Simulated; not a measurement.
# Fe4C4O12, PBE +U: a self-consistent calculation at fixed positions

Program: an electronic-structure code (development build), plane waves with its own PAW datasets. The cell matches entry 9015604 of the Crystallography Open Database, at 1.007 times its volume per atom.

## Input

Lengths are in Å, energies in eV and positions fractional. Keys for the starting density, mixing and convergence are left out.

```yaml
crystal:
  lattice:
    - [0.0, 2.61755461, 8.95453147]
    - [-2.26686468, -1.3087773, 8.95453147]
    - [2.26686468, -1.3087773, 8.95453147]
  atoms:
    - { symbol: Fe, position: [0.0, 0.0, 0.0], spin: 4.0 }
    - { symbol: Fe, position: [0.5, 0.5, 0.5], spin: 4.0 }
    - { symbol: Fe, position: [0.25, 0.25, 0.25], spin: -4.0 }
    - { symbol: Fe, position: [0.75, 0.75, 0.75], spin: -4.0 }
    - { symbol: C, position: [0.125, 0.125, 0.125], spin: 0.0 }
    - { symbol: C, position: [0.625, 0.625, 0.625], spin: 0.0 }
    - { symbol: C, position: [0.375, 0.375, 0.375], spin: 0.0 }
    - { symbol: C, position: [0.875, 0.875, 0.875], spin: 0.0 }
    - { symbol: O, position: [0.125, 0.845, 0.405], spin: 0.0 }
    - { symbol: O, position: [0.625, 0.345, 0.905], spin: 0.0 }
    - { symbol: O, position: [0.405, 0.125, 0.845], spin: 0.0 }
    - { symbol: O, position: [0.905, 0.625, 0.345], spin: 0.0 }
    - { symbol: O, position: [0.345, 0.905, 0.625], spin: 0.0 }
    - { symbol: O, position: [0.845, 0.405, 0.125], spin: 0.0 }
    - { symbol: O, position: [0.375, 0.655, 0.095], spin: 0.0 }
    - { symbol: O, position: [0.875, 0.155, 0.595], spin: 0.0 }
    - { symbol: O, position: [0.095, 0.375, 0.655], spin: 0.0 }
    - { symbol: O, position: [0.595, 0.875, 0.155], spin: 0.0 }
    - { symbol: O, position: [0.155, 0.595, 0.875], spin: 0.0 }
    - { symbol: O, position: [0.655, 0.095, 0.375], spin: 0.0 }
kpoints:
  mp_grid: { grid: [5, 5, 5], shift: [0.0, 0.0, 0.0] }
magnetization:
  spin_polarized: true
scf:
  occupations: { method: fermi_dirac }
hamiltonian:
  pseudopotentials: { kind: paw }
  xc: pbe
  hubbard:
    projectors: all-electron-ortho-atomic
    sites: [{ species: Fe, l: d, u_eff: 6.2 }]
basis:
  ecutwfc: 420
```

## Result

- Free energy: -25719.8656 eV per cell, -1285.9933 eV per atom (its zero depends on the PAW datasets)
- Energy extrapolated to zero smearing: -25719.8656 eV per cell
- Valence electrons: 152
- k-points at the start of the run: 63 (the crystal's symmetry wasn't imposed)
- Spin: collinear
- Total spin moment of the cell: about 0.0 μB

Electrons near each atom are the smooth valence density's integral over a sphere (radii in Å: Fe 1.40, C 1.06, O 0.95). The spheres may overlap, only waves up to 11 Å⁻¹ are summed, and the values aren't ionic charges. The spin moments are the program's own, from other spheres that don't overlap.

| Atom | Electrons | Spin moment, μB |
|---|---|---|
| Fe 1 | 16.13 | 3.36 |
| Fe 2 | 16.13 | 3.36 |
| Fe 3 | 16.13 | -3.36 |
| Fe 4 | 16.13 | -3.36 |
| C 5 | 6.20 | 0.00 |
| C 6 | 6.20 | 0.00 |
| C 7 | 6.20 | 0.00 |
| C 8 | 6.20 | 0.00 |
| O 9 | 6.10 | 0.00 |
| O 10 | 6.10 | 0.00 |
| O 11 | 6.10 | 0.00 |
| O 12 | 6.10 | 0.00 |
| O 13 | 6.10 | 0.00 |
| O 14 | 6.10 | 0.00 |
| O 15 | 6.10 | 0.00 |
| O 16 | 6.10 | 0.00 |
| O 17 | 6.10 | 0.00 |
| O 18 | 6.10 | 0.00 |
| O 19 | 6.10 | 0.00 |
| O 20 | 6.10 | 0.00 |

Long-wave Fourier components of the smooth valence density, as its integral over the cell times exp(-iG·r), in electrons:

| h k l | d, Å | Re | Im |
|---|---|---|---|
| 1 0 0 | 3.885 | 0.00 | -0.03 |
| 0 1 0 | 3.885 | 0.00 | 0.02 |
| 0 1 1 | 3.769 | 0.07 | 0.00 |
| 1 0 1 | 3.769 | -0.03 | 0.00 |
| 1 1 0 | 3.769 | -0.03 | 0.00 |
| 2 1 1 | 3.390 | 27.1 | 0.00 |
| 1 1 2 | 3.390 | 27.0 | 0.00 |
| 1 2 1 | 3.390 | 27.2 | 0.00 |
| 1 2 2 | 3.170 | 0.00 | 0.04 |
| 2 1 2 | 3.170 | 0.00 | -0.09 |
| 2 2 1 | 3.170 | 0.00 | 0.05 |
| 3 2 2 | 2.744 | 0.00 | 0.12 |
| 2 2 3 | 2.744 | 0.00 | 0.03 |
| 2 3 2 | 2.744 | 0.00 | -0.14 |

This state isn't known to be the ground state.
